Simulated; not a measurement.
# ZnCa2N2, a composed functional: a self-consistent calculation at fixed positions

Program: an electronic-structure code (development build), plane waves with its own PAW datasets. The cell is strained, with displaced atoms. It was generated, and needn't be a real material.

## Input

Lengths are in Å, energies in eV and positions fractional. Keys for the starting density, mixing and convergence are left out.

```yaml
crystal:
  lattice:
    - [-0.010636, 3.689433, 0.016954]
    - [3.647388, -0.010636, 0.003598]
    - [1.812021, 1.809454, -6.358469]
  atoms:
    - { symbol: Zn, position: [0.020603, 0.004585, 0.997635] }
    - { symbol: Ca, position: [0.317345, 0.347747, 0.332992] }
    - { symbol: Ca, position: [0.65592, 0.660266, 0.667158] }
    - { symbol: "N", position: [0.152217, 0.138586, 0.708169] }
    - { symbol: "N", position: [0.877309, 0.837026, 0.283029] }
kpoints:
  mp_grid: { grid: [3, 3, 2], shift: [0, 0, 0] }
magnetization:
  spin_polarized: false
scf:
  occupations: { method: gaussian, width: 0.0566 }
hamiltonian:
  pseudopotentials: { kind: paw }
  xc:
    exchange: pbe
    correlation: pbe
    exx: { coeff: 0.243, omega: 0.301 }
basis:
  ecutwfc: 420
```

## Result

The hybrid ran on the mesh above. Its free energy and density were then corrected to a 5×5×3 mesh, by adding the change that a PBE run showed between the two meshes.

- Free energy: -7724.9785 eV per cell, -1544.9957 eV per atom (its zero depends on the PAW datasets)
- Valence electrons: 42
- k-points at the start of the run: 10
- Spin: not polarised

Electrons near each atom are the smooth valence density's integral over a sphere (radii in Å: Zn 1.40, Ca 1.40, N 1.02). The spheres may overlap, only waves up to 11 Å⁻¹ are summed, and the values aren't ionic charges.

| Atom | Electrons |
|---|---|
| Zn 1 | 11.98 |
| Ca 2 | 8.52 |
| Ca 3 | 8.48 |
| N 4 | 4.81 |
| N 5 | 4.82 |

Long-wave Fourier components of the smooth valence density, as the integral over the cell of the density times exp(-iG·r), in electrons:

| h k l | d, Å | Re | Im |
|---|---|---|---|
| 0 0 1 | 6.369 | 0.13 | 0.09 |
| 1 0 0 | 3.553 | 8.14 | -2.20 |
| 1 0 1 | 3.535 | 7.26 | -1.90 |
| 0 1 0 | 3.508 | 6.75 | 0.27 |
| 0 1 1 | 3.505 | 8.69 | 0.57 |
| 0 0 2 | 3.184 | -4.21 | -0.12 |
| 1 0 -1 | 2.798 | 12.8 | 0.44 |
| 1 0 2 | 2.772 | 12.5 | 0.30 |
| 0 1 -1 | 2.769 | 12.5 | -0.91 |
| 0 1 2 | 2.764 | 12.8 | -1.03 |
| 1 -1 0 | 2.601 | 23.4 | -0.74 |
| 1 1 1 | 2.586 | 23.4 | -0.47 |
| 1 -1 -1 | 2.413 | 1.27 | -1.24 |
| 1 -1 1 | 2.404 | 1.67 | -0.79 |

This state isn't known to be the ground state.
